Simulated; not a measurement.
# K2PdO3, HSE06: a self-consistent calculation at fixed positions

Program: an electronic-structure code (development build), plane waves with its own PAW datasets. The cell is a known structure type with other elements put in, at an estimated volume. It was generated, and needn't be a real material.

## Input

Lengths are in Å, energies in eV and positions fractional. Keys for the starting density, mixing and convergence are left out.

```yaml
crystal:
  lattice:
    - [0.0, 0.0, 3.830075]
    - [0.0, -4.073486, 0.0]
    - [6.656854, 2.036743, -1.915038]
  atoms:
    - { symbol: K, position: [0.3539, 0.3539, 0.7078] }
    - { symbol: K, position: [0.6461, 0.6461, 0.2922] }
    - { symbol: Pd, position: [0.0, 0.0, 0.0], spin: 1.0 }
    - { symbol: O, position: [0.0, 0.5, 0.0] }
    - { symbol: O, position: [0.1519, 0.1519, 0.3038] }
    - { symbol: O, position: [0.8481, 0.8481, 0.6962] }
kpoints:
  mp_grid: { grid: [5, 5, 3], shift: [0, 0, 0] }
magnetization:
  spin_polarized: true
scf:
  occupations: { method: gaussian, width: 0.0112 }
hamiltonian:
  pseudopotentials: { kind: paw }
  xc: hse06
basis:
  ecutwfc: 420
```

## Result

- Free energy: -11750.7195 eV per cell, -1958.4532 eV per atom (its zero depends on the PAW datasets)
- Energy extrapolated to zero smearing: -11750.7195 eV per cell
- Valence electrons: 54
- k-points at the start of the run: 38
- Spin: collinear
- Total spin moment of the cell: about 2.0 μB

Electrons near each atom are the smooth valence density's integral over a sphere (radii in Å: K 1.40, Pd 1.40, O 0.95). The spheres may overlap, only waves up to 11 Å⁻¹ are summed, and the values aren't ionic charges. The spin moments are the program's own, from other spheres that don't overlap.

| Atom | Electrons | Spin moment, μB |
|---|---|---|
| K 1 | 7.88 | 0.00 |
| K 2 | 7.88 | 0.00 |
| Pd 3 | 17.43 | 0.33 |
| O 4 | 5.60 | 0.29 |
| O 5 | 5.47 | 0.60 |
| O 6 | 5.47 | 0.60 |

Long-wave Fourier components of the smooth valence density, as its integral over the cell times exp(-iG·r), in electrons:

| h k l | d, Å | Re | Im |
|---|---|---|---|
| 0 0 1 | 6.657 | 14.1 | 0.00 |
| 0 1 0 | 3.895 | 6.73 | 0.00 |
| 0 1 -1 | 3.895 | 6.73 | 0.00 |
| 1 0 0 | 3.681 | 16.8 | 0.00 |
| 1 0 -1 | 3.681 | 16.8 | 0.00 |
| 0 0 2 | 3.328 | 0.17 | 0.00 |
| 0 1 1 | 3.001 | 7.97 | 0.00 |
| 0 1 -2 | 3.001 | 7.97 | 0.00 |
| 1 0 1 | 2.900 | 16.1 | 0.00 |
| 1 0 -2 | 2.900 | 16.1 | 0.00 |
| 1 1 -1 | 2.790 | 24.5 | 0.00 |
| 1 -1 0 | 2.790 | 24.4 | 0.00 |
| 1 1 0 | 2.573 | 1.09 | 0.10 |
| 1 1 -2 | 2.573 | 1.09 | -0.10 |

This state isn't known to be the ground state.
